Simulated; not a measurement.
# SiFeF6, r2SCAN: a self-consistent calculation at fixed positions

Program: an electronic-structure code (development build), plane waves with its own PAW datasets. The cell is a known structure type with other elements put in, then strained and with its atoms displaced. It was generated, and needn't be a real material.

## Input

Lengths are in Å, energies in eV and positions fractional. Keys for the starting density, mixing and convergence are left out.

```yaml
crystal:
  lattice:
    - [4.417442, -0.039469, -0.004941]
    - [-0.651587, 4.409288, -0.004329]
    - [-0.611036, -0.708375, 4.315682]
  atoms:
    - { symbol: Si, position: [0.003743, 0.993701, 0.006593] }
    - { symbol: Fe, position: [0.497605, 0.502994, 0.485705] }
    - { symbol: F, position: [0.762888, 0.737874, 0.072098] }
    - { symbol: F, position: [0.096834, 0.745626, 0.762392] }
    - { symbol: F, position: [0.755497, 0.072829, 0.761536] }
    - { symbol: F, position: [0.25347, 0.249148, 0.923114] }
    - { symbol: F, position: [0.262168, 0.919057, 0.259143] }
    - { symbol: F, position: [0.910671, 0.264899, 0.240843] }
kpoints:
  mp_grid: { grid: [4, 4, 4], shift: [0.5, 0.0, 0.0] }
magnetization:
  spin_polarized: false
scf:
  occupations: { method: fermi_dirac }
  lower_state_search: "off"
hamiltonian:
  pseudopotentials: { kind: paw }
  xc: r2scan
basis:
  ecutwfc: 500
```

## Result

- Free energy: -9982.3233 eV per cell, -1247.7904 eV per atom (its zero depends on the PAW datasets)
- Energy extrapolated to zero smearing: -9982.3181 eV per cell
- Valence electrons: 62
- k-points at the start of the run: 32
- Spin: not polarised

Electrons near each atom are the smooth valence density's integral over a sphere (radii in Å: Si 1.40, Fe 1.40, F 0.96). The spheres may overlap, only waves up to 11 Å⁻¹ are summed, and the values aren't ionic charges.

| Atom | Electrons |
|---|---|
| Si 1 | 11.87 |
| Fe 2 | 14.29 |
| F 3 | 6.94 |
| F 4 | 6.90 |
| F 5 | 6.92 |
| F 6 | 6.90 |
| F 7 | 6.89 |
| F 8 | 6.87 |

Long-wave Fourier components of the smooth valence density, as its integral over the cell times exp(-iG·r), in electrons:

| h k l | d, Å | Re | Im |
|---|---|---|---|
| 0 1 0 | 4.343 | -1.14 | 0.61 |
| 0 0 1 | 4.314 | 1.12 | -1.06 |
| 1 0 0 | 4.306 | -0.49 | -0.49 |
| 1 -1 0 | 3.372 | 11.9 | -0.34 |
| 0 1 -1 | 3.348 | 13.4 | -2.09 |
| 1 0 -1 | 3.332 | 13.8 | -0.37 |
| 0 1 1 | 2.837 | 10.4 | 1.32 |
| 1 0 1 | 2.826 | 12.4 | 2.00 |
| 1 1 0 | 2.818 | 10.9 | -0.32 |
| 1 -1 -1 | 2.657 | -0.10 | -0.74 |
| 1 -1 1 | 2.656 | -2.19 | -0.75 |
| 1 1 -1 | 2.630 | -0.62 | 1.14 |
| 0 2 0 | 2.172 | -3.01 | -0.20 |
| 1 1 1 | 2.158 | -31.5 | 0.45 |

This state isn't known to be the ground state.
